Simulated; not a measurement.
# Sm4Pt2InGe4, PBE: a self-consistent calculation at fixed positions

Program: an electronic-structure code (development build), plane waves with its own PAW datasets. The cell is a known structure type with other elements put in, then strained and with its atoms displaced. It was generated, and needn't be a real material.

## Input

Lengths are in Å, energies in eV and positions fractional. Keys for the starting density, mixing and convergence are left out.

```yaml
crystal:
  lattice:
    - [0.080943, 4.251016, -0.07193]
    - [7.49977, -1.976777, 0.046914]
    - [2.06012, 0.155667, -6.929004]
  atoms:
    - { symbol: Sm, position: [0.33222, 0.69624, 0.949633] }
    - { symbol: Sm, position: [0.671423, 0.307037, 0.0466] }
    - { symbol: Sm, position: [0.618612, 0.193488, 0.597001] }
    - { symbol: Sm, position: [0.413197, 0.829894, 0.36449] }
    - { symbol: Pt, position: [0.253886, 0.43285, 0.361372] }
    - { symbol: Pt, position: [0.748564, 0.592049, 0.658556] }
    - { symbol: In, position: [0.0314, 0.027256, 0.000245] }
    - { symbol: Ge, position: [0.066304, 0.147841, 0.380355] }
    - { symbol: Ge, position: [0.95508, 0.886566, 0.620852] }
    - { symbol: Ge, position: [0.170679, 0.425743, 0.717273] }
    - { symbol: Ge, position: [0.773672, 0.584398, 0.306833] }
kpoints:
  mp_grid: { grid: [5, 3, 3], shift: [0.5, 0.0, 0.0] }
magnetization:
  spin_polarized: false
scf:
  occupations: { method: fermi_dirac }
  lower_state_search: "off"
hamiltonian:
  pseudopotentials: { kind: paw }
  xc: pbe
basis:
  ecutwfc: 420
```

## Result

- Free energy: -80789.5049 eV per cell, -7344.5004 eV per atom (its zero depends on the PAW datasets)
- Energy extrapolated to zero smearing: -80788.0490 eV per cell
- Valence electrons: 169
- k-points at the start of the run: 23
- Spin: not polarised

Electrons near each atom are the smooth valence density's integral over a sphere (radii in Å: Sm 1.40, Pt 1.40, In 1.40, Ge 1.40). The spheres may overlap, only waves up to 11 Å⁻¹ are summed, and the values aren't ionic charges.

| Atom | Electrons |
|---|---|
| Sm 1 | 13.75 |
| Sm 2 | 13.79 |
| Sm 3 | 13.95 |
| Sm 4 | 13.85 |
| Pt 5 | 17.65 |
| Pt 6 | 17.46 |
| In 7 | 11.55 |
| Ge 8 | 13.87 |
| Ge 9 | 13.67 |
| Ge 10 | 13.36 |
| Ge 11 | 13.54 |

Long-wave Fourier components of the smooth valence density, as its integral over the cell times exp(-iG·r), in electrons:

| h k l | d, Å | Re | Im |
|---|---|---|---|
| 0 1 0 | 7.229 | -20.3 | -1.70 |
| 0 0 1 | 6.929 | -27.8 | -0.38 |
| 0 1 1 | 5.905 | -0.47 | -1.26 |
| 0 1 -1 | 4.417 | 8.51 | 1.86 |
| 1 0 0 | 4.105 | 8.54 | -0.08 |
| 1 -1 0 | 4.045 | 12.5 | 2.86 |
| 1 0 1 | 3.721 | -13.8 | 2.93 |
| 0 2 1 | 3.656 | -7.13 | 0.50 |
| 0 2 0 | 3.614 | 2.94 | -3.24 |
| 1 -1 -1 | 3.567 | -19.3 | 0.02 |
| 0 1 2 | 3.538 | 19.1 | -12.1 |
| 0 0 2 | 3.465 | 3.40 | 4.48 |
| 1 -1 1 | 3.424 | -7.02 | -1.53 |
| 1 0 -1 | 3.369 | 3.26 | -9.02 |

This state isn't known to be the ground state.
